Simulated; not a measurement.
# O2S4, a composed functional: a self-consistent calculation at fixed positions

Program: an electronic-structure code (development build), plane waves with its own PAW datasets. The cell is a known structure type with other elements put in, at an estimated volume. It was generated, and needn't be a real material.

## Input

Lengths are in Å, energies in eV and positions fractional. Keys for the starting density, mixing and convergence are left out.

```yaml
crystal:
  lattice:
    - [4.298734, 0.0, 0.0]
    - [0.0, 5.246571, 0.0]
    - [0.0, 0.0, 3.275263]
  atoms:
    - { symbol: O, position: [0.0, 0.0, 0.0] }
    - { symbol: O, position: [0.5, 0.5, 0.5] }
    - { symbol: S, position: [0.2004, 0.3787, 0.0] }
    - { symbol: S, position: [0.7996, 0.6213, 0.0] }
    - { symbol: S, position: [0.7004, 0.1213, 0.5] }
    - { symbol: S, position: [0.2996, 0.8787, 0.5] }
kpoints:
  mp_grid: { grid: [4, 4, 6], shift: [0.0, 0.0, 0.5] }
magnetization:
  spin_polarized: false
scf:
  occupations: { method: gaussian, width: 0.0145 }
  lower_state_search: "off"
hamiltonian:
  pseudopotentials: { kind: paw }
  xc: { exchange: { slater: 0.53, pbe: 0.47 }, correlation: pbesol }
basis:
  ecutwfc: 420
```

## Result

- Free energy: -4620.2786 eV per cell, -770.0464 eV per atom (its zero depends on the PAW datasets)
- Energy extrapolated to zero smearing: -4620.2785 eV per cell
- Valence electrons: 36
- k-points at the start of the run: 27
- Spin: not polarised

Electrons near each atom are the smooth valence density's integral over a sphere (radii in Å: O 0.95, S 1.32). The spheres may overlap, only waves up to 11 Å⁻¹ are summed, and the values aren't ionic charges.

| Atom | Electrons |
|---|---|
| O 1 | 5.49 |
| O 2 | 5.49 |
| S 3 | 5.25 |
| S 4 | 5.25 |
| S 5 | 5.25 |
| S 6 | 5.25 |

Long-wave Fourier components of the smooth valence density, as its integral over the cell times exp(-iG·r), in electrons:

| h k l | d, Å | Re | Im |
|---|---|---|---|
| 1 1 0 | 3.325 | 6.48 | 0.00 |
| 1 -1 0 | 3.325 | 6.48 | 0.00 |
| 0 1 1 | 2.778 | 2.03 | 0.00 |
| 0 1 -1 | 2.778 | 2.03 | 0.00 |
| 0 2 0 | 2.623 | 8.27 | 0.00 |
| 1 0 1 | 2.605 | 10.1 | 0.00 |
| 1 0 -1 | 2.605 | 10.1 | 0.00 |
| 1 1 1 | 2.333 | -3.63 | 0.00 |
| 1 1 -1 | 2.333 | -3.63 | 0.00 |
| 1 -1 1 | 2.333 | 3.63 | 0.00 |
| 1 -1 -1 | 2.333 | 3.63 | 0.00 |
| 1 2 0 | 2.239 | 4.71 | 0.00 |
| 1 -2 0 | 2.239 | -4.71 | 0.00 |
| 2 0 0 | 2.149 | 2.98 | 0.00 |

This state isn't known to be the ground state.
